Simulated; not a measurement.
# GaClBr, Hartree-Fock: a self-consistent calculation at fixed positions

Program: an electronic-structure code (development build), plane waves with its own PAW datasets. The system is an isolated atom, molecule or cluster in a periodic box.

## Input

Lengths are in Å, energies in eV and positions fractional. Keys for the starting density, mixing and convergence are left out.

```yaml
crystal:
  lattice:
    - [10.622423, 0.0, 0.0]
    - [0.0, 11.674277, 0.0]
    - [0.0, 0.0, 12.748478]
  atoms:
    - { symbol: Ga, position: [0.502725258, 0.50232081, 0.500976056] }
    - { symbol: Cl, position: [0.433633973, 0.3945635, 0.36131715] }
    - { symbol: Br, position: [0.566366027, 0.6054365, 0.63868285] }
kpoints:
  mp_grid: { grid: [1, 1, 1], shift: [0, 0, 0] }
magnetization:
  spin_polarized: true
scf:
  occupations: { method: gaussian, width: 0.0169 }
hamiltonian:
  pseudopotentials: { kind: paw }
  xc: hf
basis:
  ecutwfc: 420
```

## Result

- Free energy: -7554.8197 eV per cell, -2518.2732 eV per atom (its zero depends on the PAW datasets)
- Valence electrons: 27
- k-points at the start of the run: 1
- Spin: collinear
- Total spin moment of the cell: about 1.0 μB

Electrons near each atom are the smooth valence density's integral over a sphere (radii in Å: Ga 1.40, Cl 1.28, Br 1.40). The spheres may overlap, only waves up to 11 Å⁻¹ are summed, and the values aren't ionic charges. The spin moments are the program's own, from other spheres that don't overlap.

| Atom | Electrons | Spin moment, μB |
|---|---|---|
| Ga 1 | 11.74 | 0.17 |
| Cl 2 | 6.18 | 0.22 |
| Br 3 | 6.14 | 0.16 |

Long-wave Fourier components of the smooth valence density, as its integral over the cell times exp(-iG·r), in electrons:

| h k l | d, Å | Re | Im |
|---|---|---|---|
| 0 0 1 | 12.748 | -21.1 | -0.08 |
| 0 1 0 | 11.674 | -22.9 | 0.06 |
| 1 0 0 | 10.622 | -24.5 | 0.13 |
| 0 1 1 | 8.610 | 12.3 | 0.00 |
| 0 1 -1 | 8.610 | 24.7 | -0.16 |
| 1 0 1 | 8.161 | 15.4 | -0.03 |
| 1 0 -1 | 8.161 | 23.4 | -0.26 |
| 1 1 0 | 7.857 | 17.8 | -0.14 |
| 1 -1 0 | 7.857 | 24.2 | -0.10 |
| 1 1 1 | 6.689 | -6.85 | 0.16 |
| 1 1 -1 | 6.689 | -23.5 | 0.24 |
| 1 -1 1 | 6.689 | -21.4 | -0.09 |
| 1 -1 -1 | 6.689 | -16.9 | 0.26 |
| 0 0 2 | 6.374 | 9.31 | 0.19 |

A later search on this cell and these settings reached a state 14 meV per atom lower, so the state above isn't the ground state.
